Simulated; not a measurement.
# O6Cu3LuBa2, a composed functional: a self-consistent calculation at fixed positions

Program: an electronic-structure code (development build), plane waves with its own PAW datasets. The cell is disordered. It was generated, and needn't be a real material.

## Input

Lengths are in Å, energies in eV and positions fractional. Keys for the starting density, mixing and convergence are left out.

```yaml
crystal:
  lattice:
    - [6.044307, -0.560637, 0.342792]
    - [1.240528, 5.72326, -0.238723]
    - [-0.71048, -0.565259, 5.595583]
  atoms:
    - { symbol: O, position: [0.968525, 0.618854, 0.430164] }
    - { symbol: O, position: [0.364371, 0.429299, 0.457926] }
    - { symbol: Cu, position: [0.144348, 0.365001, 0.040903] }
    - { symbol: Cu, position: [0.846928, 0.115502, 0.773084] }
    - { symbol: Lu, position: [0.599341, 0.064442, 0.334787] }
    - { symbol: Ba, position: [0.111546, 0.884217, 0.150496] }
    - { symbol: Ba, position: [0.632075, 0.529967, 0.101473] }
    - { symbol: Cu, position: [0.280992, 0.771777, 0.641052] }
    - { symbol: O, position: [0.531638, 0.987227, 0.781417] }
    - { symbol: O, position: [0.861806, 0.613932, 0.748191] }
    - { symbol: O, position: [0.144539, 0.465757, 0.695968] }
    - { symbol: O, position: [0.561994, 0.356407, 0.669951] }
kpoints:
  mp_grid: { grid: [3, 3, 3], shift: [0.0, 0.0, 0.5] }
magnetization:
  spin_polarized: false
scf:
  occupations: { method: fermi_dirac, width: 0.0164 }
  lower_state_search: "off"
hamiltonian:
  pseudopotentials: { kind: paw }
  xc: { exchange: { pbe: 0.52, rpw86: 0.48 }, correlation: lyp }
basis:
  ecutwfc: 420
```

## Result

- Free energy: -50026.1229 eV per cell, -4168.8436 eV per atom (its zero depends on the PAW datasets)
- Energy extrapolated to zero smearing: -50026.1209 eV per cell
- Valence electrons: 138
- k-points at the start of the run: 14
- Spin: not polarised

Electrons near each atom are the smooth valence density's integral over a sphere (radii in Å: O 0.95, Cu 1.40, Lu 1.40, Ba 1.40). The spheres may overlap, only waves up to 11 Å⁻¹ are summed, and the values aren't ionic charges.

| Atom | Electrons |
|---|---|
| O 1 | 5.41 |
| O 2 | 5.48 |
| Cu 3 | 18.31 |
| Cu 4 | 18.32 |
| Lu 5 | 22.83 |
| Ba 6 | 7.49 |
| Ba 7 | 7.51 |
| Cu 8 | 18.40 |
| O 9 | 5.45 |
| O 10 | 5.35 |
| O 11 | 5.37 |
| O 12 | 5.51 |

Long-wave Fourier components of the smooth valence density, as its integral over the cell times exp(-iG·r), in electrons:

| h k l | d, Å | Re | Im |
|---|---|---|---|
| 1 0 0 | 6.032 | -1.59 | -2.96 |
| 0 1 0 | 5.747 | 5.77 | -10.1 |
| 0 0 1 | 5.587 | -6.88 | 15.1 |
| 1 1 0 | 4.410 | 0.45 | 25.5 |
| 0 1 -1 | 4.367 | -2.94 | -12.7 |
| 1 0 -1 | 4.186 | 17.7 | -14.5 |
| 1 0 1 | 4.017 | 21.4 | 10.8 |
| 1 -1 0 | 3.950 | -33.1 | 22.6 |
| 1 1 -1 | 3.749 | -21.7 | -41.6 |
| 0 1 1 | 3.722 | -15.1 | -17.6 |
| 1 -1 1 | 3.357 | 10.8 | 6.20 |
| 1 1 1 | 3.231 | -2.52 | 11.0 |
| 1 -1 -1 | 3.107 | 30.8 | 18.6 |
| 2 0 0 | 3.016 | -7.29 | -16.7 |

This state isn't known to be the ground state.
